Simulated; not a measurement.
# Li2Co4Ge2Au6Nb3, PBE +U: a self-consistent calculation at fixed positions

Program: an electronic-structure code (development build), plane waves with its own PAW datasets. The cell is a stack of two films. It was generated, and needn't be a real material.

## Input

Lengths are in Å, energies in eV and positions fractional. Keys for the starting density, mixing and convergence are left out.

```yaml
crystal:
  lattice:
    - [4.321324, 0.008286, -0.033483]
    - [-2.167837, -3.722052, 0.051025]
    - [-0.120702, -0.142707, 15.052681]
  atoms:
    - { symbol: Li, position: [0.042907, 0.304349, 0.159232] }
    - { symbol: Li, position: [0.359427, 0.976071, 0.337509] }
    - { symbol: Co, position: [0.708607, 0.647225, 0.113079], spin: 3.0 }
    - { symbol: Co, position: [0.041883, 0.291491, 0.294865], spin: 3.0 }
    - { symbol: Co, position: [0.035421, 0.300373, 0.024777], spin: 3.0 }
    - { symbol: Co, position: [0.363773, 0.946068, 0.201084], spin: 3.0 }
    - { symbol: Ge, position: [0.362353, 0.960875, 0.070703] }
    - { symbol: Ge, position: [0.711497, 0.646442, 0.250529] }
    - { symbol: Au, position: [0.069457, 0.504248, 0.424775] }
    - { symbol: Au, position: [0.068226, 0.484703, 0.626315] }
    - { symbol: Au, position: [0.073404, 0.482216, 0.823115] }
    - { symbol: Au, position: [0.729098, 0.816774, 0.422629] }
    - { symbol: Au, position: [0.721989, 0.813652, 0.625998] }
    - { symbol: Au, position: [0.736556, 0.820642, 0.823926] }
    - { symbol: Nb, position: [0.402857, 0.154626, 0.525575], spin: 1.0 }
    - { symbol: Nb, position: [0.386161, 0.15126, 0.724955], spin: 1.0 }
    - { symbol: Nb, position: [0.411646, 0.144077, 0.929214], spin: 1.0 }
kpoints:
  mp_grid: { grid: [5, 5, 2], shift: [0.5, 0.5, 0.0] }
magnetization:
  spin_polarized: true
scf:
  occupations: { method: cold, width: 0.0785 }
hamiltonian:
  pseudopotentials: { kind: paw }
  xc: pbe
  hubbard:
    sites: [{ species: Co, l: d, u_eff: 1.25 }]
    projectors: all-electron-ortho-atomic
basis:
  ecutwfc: 420
```

## Result

- Free energy: -122045.5548 eV per cell, -7179.1503 eV per atom (its zero depends on the PAW datasets)
- Energy extrapolated to zero smearing: -122045.5547 eV per cell
- Valence electrons: 255
- k-points at the start of the run: 26
- Spin: collinear

Electrons near each atom are the smooth valence density's integral over a sphere (radii in Å: Li 1.40, Co 1.39, Ge 1.40, Au 1.40, Nb 1.40). The spheres may overlap, only waves up to 11 Å⁻¹ are summed, and the values aren't ionic charges. The spin moments are the program's own, from other spheres that don't overlap.

| Atom | Electrons | Spin moment, μB |
|---|---|---|
| Li 1 | 4.06 | 0.00 |
| Li 2 | 4.09 | 0.01 |
| Co 3 | 16.98 | 0.68 |
| Co 4 | 17.21 | -0.87 |
| Co 5 | 16.68 | 1.17 |
| Co 6 | 17.25 | -0.13 |
| Ge 7 | 14.13 | 0.00 |
| Ge 8 | 13.52 | 0.00 |
| Au 9 | 18.55 | -0.04 |
| Au 10 | 18.36 | 0.00 |
| Au 11 | 18.33 | 0.00 |
| Au 12 | 18.38 | -0.01 |
| Au 13 | 18.36 | 0.00 |
| Au 14 | 18.33 | 0.00 |
| Nb 15 | 11.26 | 0.01 |
| Nb 16 | 11.32 | 0.01 |
| Nb 17 | 11.41 | -0.04 |

Long-wave Fourier components of the smooth valence density, as its integral over the cell times exp(-iG·r), in electrons:

| h k l | d, Å | Re | Im |
|---|---|---|---|
| 0 0 1 | 15.049 | -3.46 | -7.71 |
| 0 0 2 | 7.525 | -10.5 | -8.39 |
| 0 0 3 | 5.016 | -6.71 | -10.4 |
| 0 0 4 | 3.762 | -18.3 | -14.2 |
| 1 -1 0 | 3.742 | -2.13 | 22.3 |
| 1 0 0 | 3.730 | 17.0 | 4.77 |
| 0 1 0 | 3.717 | -7.22 | 13.5 |
| 1 -1 -1 | 3.651 | 2.88 | -12.1 |
| 0 1 1 | 3.625 | 14.9 | -14.4 |
| 1 0 -1 | 3.624 | -9.65 | -12.2 |
| 1 0 1 | 3.617 | -11.2 | -6.04 |
| 1 -1 1 | 3.612 | -7.08 | -13.2 |
| 0 1 -1 | 3.593 | 7.31 | -7.08 |
| 1 -1 -2 | 3.381 | 13.6 | 0.30 |

This state isn't known to be the ground state.
